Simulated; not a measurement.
# GeS3SeSrLi2, PBE: a self-consistent calculation at fixed positions

Program: an electronic-structure code (development build), plane waves with its own PAW datasets. The cell is a crystal's, with a point defect. It was generated, and needn't be a real material.

## Input

Lengths are in Å, energies in eV and positions fractional. Keys for the starting density, mixing and convergence are left out.

```yaml
crystal:
  lattice:
    - [-3.424114, 3.370251, 3.816594]
    - [3.506865, -3.411493, 3.921247]
    - [3.299819, 3.287197, -3.851403]
  atoms:
    - { symbol: Ge, position: [0.465849, 0.541423, 0.017784] }
    - { symbol: S, position: [0.129966, 0.552028, 0.038596] }
    - { symbol: Se, position: [0.467299, 0.429916, 0.580967] }
    - { symbol: S, position: [0.522622, 0.148892, 0.994933] }
    - { symbol: S, position: [0.861222, 0.872107, 0.418005] }
    - { symbol: Sr, position: [0.018869, 0.011507, 0.986196] }
    - { symbol: Li, position: [0.720763, 0.237313, 0.474958] }
    - { symbol: Li, position: [0.212794, 0.709499, 0.46373] }
kpoints:
  mp_grid: { grid: [4, 4, 4], shift: [0.5, 0.0, 0.5] }
magnetization:
  spin_polarized: false
scf:
  occupations: { method: fermi_dirac }
  lower_state_search: "off"
hamiltonian:
  pseudopotentials: { kind: paw }
  xc: pbe
basis:
  ecutwfc: 420
```

## Result

- Free energy: -16432.4870 eV per cell, -2054.0609 eV per atom (its zero depends on the PAW datasets)
- Energy extrapolated to zero smearing: -16432.4869 eV per cell
- Valence electrons: 64
- k-points at the start of the run: 32
- Spin: not polarised

Electrons near each atom are the smooth valence density's integral over a sphere (radii in Å: Ge 1.40, S 1.32, Se 1.40, Sr 1.40, Li 1.40). The spheres may overlap, only waves up to 11 Å⁻¹ are summed, and the values aren't ionic charges.

| Atom | Electrons |
|---|---|
| Ge 1 | 13.12 |
| S 2 | 5.47 |
| Se 3 | 15.10 |
| S 4 | 5.27 |
| S 5 | 5.36 |
| Sr 6 | 8.02 |
| Li 7 | 2.86 |
| Li 8 | 2.89 |

Long-wave Fourier components of the smooth valence density, as its integral over the cell times exp(-iG·r), in electrons:

| h k l | d, Å | Re | Im |
|---|---|---|---|
| 0 1 0 | 5.162 | -15.6 | -2.42 |
| 0 1 -1 | 5.070 | -2.69 | 7.12 |
| 1 0 -1 | 5.057 | 1.33 | 0.52 |
| 1 0 0 | 5.020 | -16.4 | -5.32 |
| 1 -1 0 | 4.846 | 23.4 | 0.82 |
| 0 0 1 | 4.671 | 6.78 | 1.92 |
| 1 1 -1 | 3.868 | 1.76 | -10.3 |
| 1 -1 -1 | 3.401 | -2.23 | 1.05 |
| 1 -1 1 | 3.327 | 2.71 | 10.6 |
| 0 2 -1 | 3.056 | 15.6 | -21.4 |
| 2 0 -1 | 2.991 | 11.7 | -10.4 |
| 1 1 0 | 2.990 | 23.6 | 14.0 |
| 1 1 -2 | 2.969 | 15.2 | 16.4 |
| 1 -2 0 | 2.880 | -5.60 | -4.26 |

This state isn't known to be the ground state.
